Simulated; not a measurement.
# Ag2In4, r2SCAN: a self-consistent calculation at fixed positions

Program: an electronic-structure code (development build), plane waves with its own PAW datasets. The cell is a crystal's, with a point defect. It was generated, and needn't be a real material.

## Input

Lengths are in Å, energies in eV and positions fractional. Keys for the starting density, mixing and convergence are left out.

```yaml
crystal:
  lattice:
    - [-0.07716, 0.057764, 5.540665]
    - [3.47229, -3.464663, 2.687642]
    - [3.506194, 3.421407, -2.782219]
  atoms:
    - { symbol: Ag, position: [0.238738, 0.011788, 0.984952] }
    - { symbol: In, position: [0.75356, 0.994232, 0.003828] }
    - { symbol: In, position: [0.637534, 0.513786, 0.803886] }
    - { symbol: In, position: [0.154339, 0.200667, 0.501852] }
    - { symbol: Ag, position: [0.337456, 0.507862, 0.199259] }
    - { symbol: In, position: [0.836269, 0.81536, 0.479033] }
kpoints:
  mp_grid: { grid: [4, 4, 4], shift: [0.5, 0.5, 0.5] }
magnetization:
  spin_polarized: false
scf:
  occupations: { method: methfessel_paxton, width: 0.0132 }
  lower_state_search: "off"
hamiltonian:
  pseudopotentials: { kind: paw }
  xc: r2scan
basis:
  ecutwfc: 500
```

## Result

- Free energy: -37654.6707 eV per cell, -6275.7785 eV per atom (its zero depends on the PAW datasets)
- Energy extrapolated to zero smearing: -37654.6707 eV per cell
- Valence electrons: 90
- k-points at the start of the run: 32
- Spin: not polarised

Electrons near each atom are the smooth valence density's integral over a sphere (radii in Å: Ag 1.40, In 1.40). The spheres may overlap, only waves up to 11 Å⁻¹ are summed, and the values aren't ionic charges.

| Atom | Electrons |
|---|---|
| Ag 1 | 18.16 |
| In 2 | 11.62 |
| In 3 | 11.42 |
| In 4 | 11.42 |
| Ag 5 | 17.97 |
| In 6 | 11.44 |

Long-wave Fourier components of the smooth valence density, as its integral over the cell times exp(-iG·r), in electrons:

| h k l | d, Å | Re | Im |
|---|---|---|---|
| 0 1 0 | 4.951 | 7.28 | 0.52 |
| 0 0 1 | 4.892 | 14.3 | -5.55 |
| 1 0 -1 | 4.396 | 2.82 | -8.74 |
| 1 0 0 | 4.373 | -2.55 | -11.1 |
| 1 1 -1 | 4.287 | -6.40 | -2.16 |
| 1 1 0 | 4.281 | 2.56 | -0.59 |
| 0 1 1 | 3.488 | 10.4 | 6.03 |
| 0 1 -1 | 3.471 | 8.02 | -5.80 |
| 2 1 -1 | 2.769 | 13.9 | 1.39 |
| 1 -1 -1 | 2.766 | -23.7 | -2.77 |
| 1 -1 0 | 2.756 | 26.4 | 1.88 |
| 1 0 -2 | 2.724 | 25.1 | -2.42 |
| 1 0 1 | 2.707 | -22.0 | -5.00 |
| 1 1 -2 | 2.693 | -26.6 | -5.64 |

This state isn't known to be the ground state.
